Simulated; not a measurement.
# O3CoTb, r2SCAN +U: a self-consistent calculation at fixed positions

Program: an electronic-structure code (development build), plane waves with its own PAW datasets. The cell is a known structure type with other elements put in, at an estimated volume. It was generated, and needn't be a real material.

## Input

Lengths are in Å, energies in eV and positions fractional. Keys for the starting density, mixing and convergence are left out.

```yaml
crystal:
  lattice:
    - [3.693425, 0.0, 0.0]
    - [0.0, 3.693425, 0.0]
    - [0.0, 0.0, 3.693425]
  atoms:
    - { symbol: O, position: [0.5, 0.5, 0.0] }
    - { symbol: O, position: [0.0, 0.5, 0.5] }
    - { symbol: O, position: [0.5, 0.0, 0.5] }
    - { symbol: Co, position: [0.5, 0.5, 0.5], spin: 3.0 }
    - { symbol: Tb, position: [0.0, 0.0, 0.0], spin: 6.0 }
kpoints:
  mp_grid: { grid: [5, 5, 5], shift: [0.5, 0.5, 0.5] }
magnetization:
  spin_polarized: true
  magnetic_field: -252.44
scf:
  occupations: { method: gaussian, width: 0.0689 }
hamiltonian:
  pseudopotentials: { kind: paw }
  xc: r2scan
  hubbard:
    projectors: all-electron-ortho-atomic
    sites:
      - { species: Co, l: d, u_eff: 2.05 }
      - { species: Tb, l: f, u_eff: 5.07 }
basis:
  ecutwfc: 500
```

## Result

- Free energy: -16797.2797 eV per cell, -3359.4559 eV per atom (its zero depends on the PAW datasets)
- Energy extrapolated to zero smearing: -16797.2797 eV per cell
- Valence electrons: 54
- k-points at the start of the run: 63 (the crystal's symmetry wasn't imposed)
- Spin: collinear
- Total spin moment of the cell: about -6.0 μB

Electrons near each atom are the smooth valence density's integral over a sphere (radii in Å: O 0.95, Co 1.39, Tb 1.40). The spheres may overlap, only waves up to 11 Å⁻¹ are summed, and the values aren't ionic charges. The spin moments are the program's own, from other spheres that don't overlap.

| Atom | Electrons | Spin moment, μB |
|---|---|---|
| O 1 | 5.83 | 0.02 |
| O 2 | 5.83 | 0.02 |
| O 3 | 5.83 | 0.02 |
| Co 4 | 18.57 | 0.00 |
| Tb 5 | 16.49 | -5.99 |

Long-wave Fourier components of the smooth valence density, as its integral over the cell times exp(-iG·r), in electrons:

| h k l | d, Å | Re | Im |
|---|---|---|---|
| 0 0 1 | 3.693 | -5.46 | 0.00 |
| 0 1 0 | 3.693 | -5.46 | 0.00 |
| 1 0 0 | 3.693 | -5.46 | 0.00 |
| 0 1 1 | 2.612 | 17.6 | 0.00 |
| 0 1 -1 | 2.612 | 17.6 | 0.00 |
| 1 0 1 | 2.612 | 17.6 | 0.00 |
| 1 0 -1 | 2.612 | 17.6 | 0.00 |
| 1 1 0 | 2.612 | 17.6 | 0.00 |
| 1 -1 0 | 2.612 | 17.6 | 0.00 |
| 1 1 1 | 2.132 | 8.15 | 0.00 |
| 1 1 -1 | 2.132 | 8.17 | 0.00 |
| 1 -1 1 | 2.132 | 8.15 | 0.00 |
| 1 -1 -1 | 2.132 | 8.15 | 0.00 |
| 0 0 2 | 1.847 | 23.7 | 0.00 |

This state isn't known to be the ground state. An open f shell has many self-consistent states, and a run often ends in a higher one.
